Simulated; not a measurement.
# Se4Ni4, a composed functional +U: a self-consistent calculation at fixed positions

Program: an electronic-structure code (development build), plane waves with its own PAW datasets. The cell matches entry 2310995 of the Crystallography Open Database, at 0.961 times its volume per atom.

## Input

Lengths are in Å, energies in eV and positions fractional. Keys for the starting density, mixing and convergence are left out.

```yaml
crystal:
  lattice:
    - [3.98627583, 0.0, 0.0]
    - [-1.99313792, 3.45221354, 0.0]
    - [0.0, 0.0, 13.24154002]
  symmetry: { detect: false, time_reversal: true }
  atoms:
    - { symbol: Se, position: [0.3333, 0.6667, 0.125] }
    - { symbol: Se, position: [0.3333, 0.6667, 0.625] }
    - { symbol: Se, position: [0.6666, 0.3333, 0.375] }
    - { symbol: Se, position: [0.6666, 0.3333, 0.875] }
    - { symbol: Ni, position: [0.0, 0.0, 0.0], spin: 2.0 }
    - { symbol: Ni, position: [0.0, 0.0, 0.5], spin: 2.0 }
    - { symbol: Ni, position: [0.0, 0.0, 0.25], spin: 2.0 }
    - { symbol: Ni, position: [0.0, 0.0, 0.75], spin: -2.0 }
kpoints:
  mp_grid: { grid: [5, 5, 2], shift: [0.0, 0.0, 0.5] }
magnetization:
  spin_polarized: true
scf:
  occupations: { method: cold, width: 0.0118 }
  lower_state_search: standard
hamiltonian:
  pseudopotentials: { kind: paw }
  xc:
    exchange: { pbe: { weight: 1.0, kappa: 1.18, mu: 0.27 } }
    correlation: { lda: 1.0 }
  hubbard:
    projectors: all-electron-ortho-atomic
    sites: [{ species: Ni, l: d, u_eff: 5.48 }]
total_charge: 2
basis:
  ecutwfc: 420
```

## Result

- Free energy: -45741.0863 eV per cell, -5717.6358 eV per atom (its zero depends on the PAW datasets)
- Energy extrapolated to zero smearing: -45741.0863 eV per cell
- Valence electrons: 134
- k-points at the start of the run: 25
- Spin: collinear
- Total spin moment of the cell: about -6.0 μB

Electrons near each atom are the smooth valence density's integral over a sphere (radii in Å: Se 1.40, Ni 1.38). The spheres may overlap, only waves up to 11 Å⁻¹ are summed, and the values aren't ionic charges. The spin moments are the program's own, from other spheres that don't overlap.

| Atom | Electrons | Spin moment, μB |
|---|---|---|
| Se 1 | 14.71 | 0.17 |
| Se 2 | 14.71 | 0.17 |
| Se 3 | 14.71 | 0.17 |
| Se 4 | 14.71 | 0.17 |
| Ni 5 | 16.60 | -1.70 |
| Ni 6 | 16.60 | -1.70 |
| Ni 7 | 16.60 | -1.70 |
| Ni 8 | 16.60 | -1.70 |

Long-wave Fourier components of the smooth valence density, as its integral over the cell times exp(-iG·r), in electrons:

| h k l | d, Å | Re | Im |
|---|---|---|---|
| 1 -1 0 | 3.452 | 33.2 | -0.01 |
| 1 0 0 | 3.452 | 33.2 | -0.01 |
| 0 1 0 | 3.452 | 33.2 | 0.00 |
| 0 0 4 | 3.310 | 9.75 | 0.00 |
| 1 -1 2 | 3.061 | 38.1 | 0.01 |
| 1 -1 -2 | 3.061 | -38.1 | -0.01 |
| 1 0 2 | 3.061 | -38.1 | -0.01 |
| 1 0 -2 | 3.061 | 38.1 | 0.01 |
| 0 1 2 | 3.061 | 38.1 | 0.00 |
| 0 1 -2 | 3.061 | -38.1 | 0.00 |
| 1 -1 4 | 2.389 | 65.7 | 0.01 |
| 1 -1 -4 | 2.389 | 65.7 | 0.01 |
| 1 0 4 | 2.389 | 65.7 | 0.01 |
| 1 0 -4 | 2.389 | 65.7 | 0.01 |

This state isn't known to be the ground state.
